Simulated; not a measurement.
# O4Zr, a composed functional: a self-consistent calculation at fixed positions

Program: an electronic-structure code (development build), plane waves with its own PAW datasets. The system is an isolated atom, molecule or cluster in a periodic box.

## Input

Lengths are in Å, energies in eV and positions fractional. Keys for the starting density, mixing and convergence are left out.

```yaml
crystal:
  lattice:
    - [14.590293, 0.0, 0.0]
    - [0.0, 14.590293, 0.0]
    - [0.0, 0.0, 14.590293]
  atoms:
    - { symbol: O, position: [0.5, 0.5, 0.5] }
    - { symbol: Zr, position: [0.5, 0.613049952, 0.583976942] }
    - { symbol: O, position: [0.402095823, 0.669574928, 0.5] }
    - { symbol: O, position: [0.402095823, 0.556524976, 0.667953884] }
    - { symbol: O, position: [0.597904177, 0.669574928, 0.5] }
kpoints:
  mp_grid: { grid: [1, 1, 1], shift: [0.0, 0.0, 0.0] }
magnetization:
  spin_polarized: false
scf:
  occupations: { method: gaussian, width: 0.0372 }
  lower_state_search: "off"
hamiltonian:
  pseudopotentials: { kind: paw }
  xc: { exchange: r2scan, correlation: pbe }
basis:
  ecutwfc: 500
```

## Result

- Free energy: -6456.0629 eV per cell, -1291.2126 eV per atom (its zero depends on the PAW datasets)
- Energy extrapolated to zero smearing: -6456.0546 eV per cell
- Valence electrons: 36
- k-points at the start of the run: 1
- Spin: not polarised

Electrons near each atom are the smooth valence density's integral over a sphere (radii in Å: O 0.95, Zr 1.40). The spheres may overlap, only waves up to 11 Å⁻¹ are summed, and the values aren't ionic charges.

| Atom | Electrons |
|---|---|
| O 1 | 5.33 |
| Zr 2 | 10.23 |
| O 3 | 5.33 |
| O 4 | 5.38 |
| O 5 | 5.37 |

Long-wave Fourier components of the smooth valence density, as its integral over the cell times exp(-iG·r), in electrons:

| h k l | d, Å | Re | Im |
|---|---|---|---|
| 0 0 1 | 14.590 | -30.7 | 10.6 |
| 0 1 0 | 14.590 | -26.0 | 19.8 |
| 1 0 0 | 14.590 | -31.8 | -3.63 |
| 0 1 1 | 10.317 | 16.4 | -26.3 |
| 0 1 -1 | 10.317 | 26.6 | -8.61 |
| 1 0 1 | 10.317 | 30.5 | -7.65 |
| 1 0 -1 | 10.317 | 24.2 | 11.1 |
| 1 1 0 | 10.317 | 24.6 | -13.7 |
| 1 -1 0 | 10.317 | 22.1 | 20.4 |
| 1 1 1 | 8.424 | -18.3 | 22.2 |
| 1 1 -1 | 8.424 | -21.9 | 4.53 |
| 1 -1 1 | 8.424 | -26.5 | -9.93 |
| 1 -1 -1 | 8.424 | -11.4 | -23.3 |
| 0 0 2 | 7.295 | 19.5 | -13.4 |

This state isn't known to be the ground state.
